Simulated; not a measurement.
# Te6Cd2, r2SCAN: a self-consistent calculation at fixed positions

Program: an electronic-structure code (development build), plane waves with its own PAW datasets. The cell is a known structure type with other elements put in, at an estimated volume. It was generated, and needn't be a real material.

## Input

Lengths are in Å, energies in eV and positions fractional. Keys for the starting density, mixing and convergence are left out.

```yaml
crystal:
  lattice:
    - [0.0, 0.0, 7.62958]
    - [6.143337, -4.350199, 3.81479]
    - [6.143337, 4.350199, -3.81479]
  atoms:
    - { symbol: Te, position: [0.5, 0.0, 0.5] }
    - { symbol: Te, position: [0.0, 0.0, 0.5] }
    - { symbol: Te, position: [0.5, 0.5, 0.0] }
    - { symbol: Te, position: [0.0, 0.5, 0.0] }
    - { symbol: Cd, position: [0.5, 0.0, 0.0] }
    - { symbol: Te, position: [0.5, 0.5, 0.5] }
    - { symbol: Te, position: [0.0, 0.5, 0.5] }
    - { symbol: Cd, position: [0.0, 0.0, 0.0] }
kpoints:
  mp_grid: { grid: [3, 3, 3], shift: [0.0, 0.0, 0.0] }
magnetization:
  spin_polarized: false
scf:
  occupations: { method: fermi_dirac }
  lower_state_search: "off"
hamiltonian:
  pseudopotentials: { kind: paw }
  xc: r2scan
basis:
  ecutwfc: 500
```

## Result

- Free energy: -58495.7782 eV per cell, -7311.9723 eV per atom (its zero depends on the PAW datasets)
- Energy extrapolated to zero smearing: -58495.4780 eV per cell
- Valence electrons: 136
- k-points at the start of the run: 8
- Spin: not polarised

Electrons near each atom are the smooth valence density's integral over a sphere (radii in Å: Te 1.40, Cd 1.40). The spheres may overlap, only waves up to 11 Å⁻¹ are summed, and the values aren't ionic charges.

| Atom | Electrons |
|---|---|
| Te 1 | 13.76 |
| Te 2 | 13.76 |
| Te 3 | 13.76 |
| Te 4 | 13.76 |
| Cd 5 | 18.42 |
| Te 6 | 13.75 |
| Te 7 | 13.75 |
| Cd 8 | 18.42 |

Long-wave Fourier components of the smooth valence density, as its integral over the cell times exp(-iG·r), in electrons:

| h k l | d, Å | Re | Im |
|---|---|---|---|
| 0 0 1 | 7.101 | 8.08 | 0.00 |
| 0 1 0 | 7.101 | 8.08 | 0.00 |
| 0 1 1 | 6.143 | 8.10 | 0.00 |
| 0 1 -1 | 4.350 | 8.26 | 0.00 |
| 2 1 -1 | 3.815 | 8.20 | 0.00 |
| 0 2 1 | 3.705 | 8.25 | 0.00 |
| 0 1 2 | 3.705 | 8.25 | 0.00 |
| 0 0 2 | 3.550 | 92.9 | 0.00 |
| 0 2 0 | 3.550 | 92.9 | 0.00 |
| 2 0 -1 | 3.361 | 8.30 | 0.00 |
| 2 1 -2 | 3.361 | 8.30 | 0.00 |
| 2 2 -1 | 3.361 | 8.30 | 0.00 |
| 2 1 0 | 3.361 | 8.30 | 0.00 |
| 2 0 -2 | 3.241 | 87.7 | 0.00 |

This state isn't known to be the ground state.
